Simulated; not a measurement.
# In4Au2Ca2, a composed functional: a self-consistent calculation at fixed positions

Program: an electronic-structure code (development build), plane waves with its own PAW datasets. The cell is strained, with displaced atoms. It was generated, and needn't be a real material.

## Input

Lengths are in Å, energies in eV and positions fractional. Keys for the starting density, mixing and convergence are left out.

```yaml
crystal:
  lattice:
    - [4.560733, 0.012378, -0.103552]
    - [2.26579, -5.314536, -0.05592]
    - [0.172384, -0.005859, -7.468007]
  atoms:
    - { symbol: In, position: [0.333918, 0.285755, 0.936201] }
    - { symbol: In, position: [0.622786, 0.732696, 0.446017] }
    - { symbol: In, position: [0.5926, 0.710267, 0.057509] }
    - { symbol: In, position: [0.387355, 0.281139, 0.53272] }
    - { symbol: Au, position: [0.80246, 0.327638, 0.775337] }
    - { symbol: Au, position: [0.291607, 0.547105, 0.239307] }
    - { symbol: Ca, position: [0.092939, 0.794533, 0.799195] }
    - { symbol: Ca, position: [0.985181, 0.133938, 0.237696] }
kpoints:
  mp_grid: { grid: [4, 4, 3], shift: [0.5, 0.0, 0.0] }
magnetization:
  spin_polarized: false
scf:
  occupations: { method: cold, width: 0.0182 }
  lower_state_search: "off"
hamiltonian:
  pseudopotentials: { kind: paw }
  xc: { exchange: { rpbe: 0.73, rpw86: 0.27 }, correlation: pbe }
basis:
  ecutwfc: 420
```

## Result

- Free energy: -52481.5175 eV per cell, -6560.1897 eV per atom (its zero depends on the PAW datasets)
- Energy extrapolated to zero smearing: -52481.5175 eV per cell
- Valence electrons: 110
- k-points at the start of the run: 24
- Spin: not polarised

Electrons near each atom are the smooth valence density's integral over a sphere (radii in Å: In 1.40, Au 1.40, Ca 1.40). The spheres may overlap, only waves up to 11 Å⁻¹ are summed, and the values aren't ionic charges.

| Atom | Electrons |
|---|---|
| In 1 | 11.77 |
| In 2 | 11.50 |
| In 3 | 11.82 |
| In 4 | 11.58 |
| Au 5 | 18.03 |
| Au 6 | 18.19 |
| Ca 7 | 8.54 |
| Ca 8 | 8.49 |

Long-wave Fourier components of the smooth valence density, as its integral over the cell times exp(-iG·r), in electrons:

| h k l | d, Å | Re | Im |
|---|---|---|---|
| 0 0 1 | 7.462 | 6.56 | -1.63 |
| 0 1 0 | 5.321 | -23.7 | -7.76 |
| 0 1 1 | 4.336 | 15.2 | 4.66 |
| 0 1 -1 | 4.329 | -20.1 | -4.22 |
| 1 0 0 | 4.197 | -13.1 | -6.08 |
| 1 1 0 | 4.181 | 7.59 | -0.21 |
| 0 0 2 | 3.731 | -10.5 | 7.84 |
| 1 0 1 | 3.725 | -9.93 | 5.69 |
| 1 1 1 | 3.716 | 8.41 | -1.68 |
| 1 0 -1 | 3.595 | 17.9 | -10.7 |
| 1 1 -1 | 3.583 | 0.75 | -4.43 |
| 0 1 2 | 3.057 | 9.40 | 5.91 |
| 0 1 -2 | 3.052 | 4.52 | 5.50 |
| 1 0 2 | 2.848 | -26.4 | 4.40 |

This state isn't known to be the ground state.
